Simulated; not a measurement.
# Cs2Cl6Mn2, r2SCAN: a self-consistent calculation at fixed positions

Program: an electronic-structure code (development build), plane waves with its own PAW datasets. The cell is a known structure type with other elements put in, at an estimated volume. It was generated, and needn't be a real material.

## Input

Lengths are in Å, energies in eV and positions fractional. Keys for the starting density, mixing and convergence are left out.

```yaml
crystal:
  lattice:
    - [3.668686, 6.354351, 0.0]
    - [-3.668686, 6.354351, 0.0]
    - [0.0, 0.0, 6.116165]
  atoms:
    - { symbol: Cs, position: [0.3333, 0.3334, 0.75] }
    - { symbol: Cs, position: [0.6666, 0.6667, 0.25] }
    - { symbol: Cl, position: [0.15754, 0.15754, 0.25] }
    - { symbol: Cl, position: [0.84246, 0.31508, 0.75] }
    - { symbol: Cl, position: [0.68492, 0.15754, 0.25] }
    - { symbol: Cl, position: [0.84246, 0.84246, 0.75] }
    - { symbol: Cl, position: [0.15754, 0.68492, 0.25] }
    - { symbol: Cl, position: [0.31508, 0.84246, 0.75] }
    - { symbol: Mn, position: [0.0, 0.0, 0.0] }
    - { symbol: Mn, position: [0.0, 0.0, 0.5] }
kpoints:
  mp_grid: { grid: [3, 3, 3], shift: [0.0, 0.0, 0.0] }
magnetization:
  spin_polarized: false
scf:
  occupations: { method: fermi_dirac }
  lower_state_search: "off"
hamiltonian:
  pseudopotentials: { kind: paw }
  xc: r2scan
basis:
  ecutwfc: 500
```

## Result

- Free energy: -25693.7862 eV per cell, -2569.3786 eV per atom (its zero depends on the PAW datasets)
- Energy extrapolated to zero smearing: -25693.6469 eV per cell
- Valence electrons: 90
- k-points at the start of the run: 8
- Spin: not polarised

Electrons near each atom are the smooth valence density's integral over a sphere (radii in Å: Cs 1.40, Cl 1.28, Mn 1.40). The spheres may overlap, only waves up to 11 Å⁻¹ are summed, and the values aren't ionic charges.

| Atom | Electrons |
|---|---|
| Cs 1 | 6.67 |
| Cs 2 | 6.67 |
| Cl 3 | 6.22 |
| Cl 4 | 6.22 |
| Cl 5 | 6.22 |
| Cl 6 | 6.22 |
| Cl 7 | 6.22 |
| Cl 8 | 6.22 |
| Mn 9 | 14.08 |
| Mn 10 | 14.08 |

Long-wave Fourier components of the smooth valence density, as the integral over the cell of the density times exp(-iG·r), in electrons:

| h k l | d, Å | Re | Im |
|---|---|---|---|
| 1 1 0 | 6.354 | 28.8 | 0.00 |
| 0 1 0 | 6.354 | 28.8 | 0.00 |
| 1 0 0 | 6.354 | 28.8 | 0.00 |
| 1 1 1 | 4.407 | -1.20 | 0.00 |
| 1 1 -1 | 4.407 | 1.20 | 0.00 |
| 0 1 1 | 4.407 | 1.20 | 0.00 |
| 0 1 -1 | 4.407 | -1.20 | 0.00 |
| 1 0 1 | 4.407 | 1.20 | 0.00 |
| 1 0 -1 | 4.407 | -1.20 | 0.00 |
| 1 2 0 | 3.669 | 22.5 | 0.00 |
| 2 1 0 | 3.669 | 22.5 | 0.00 |
| 1 -1 0 | 3.669 | 22.5 | 0.01 |
| 2 2 0 | 3.177 | 6.78 | 0.00 |
| 0 2 0 | 3.177 | 6.79 | 0.00 |

This state isn't known to be the ground state. Spin polarisation was switched off, and a magnetic state may lie much lower.
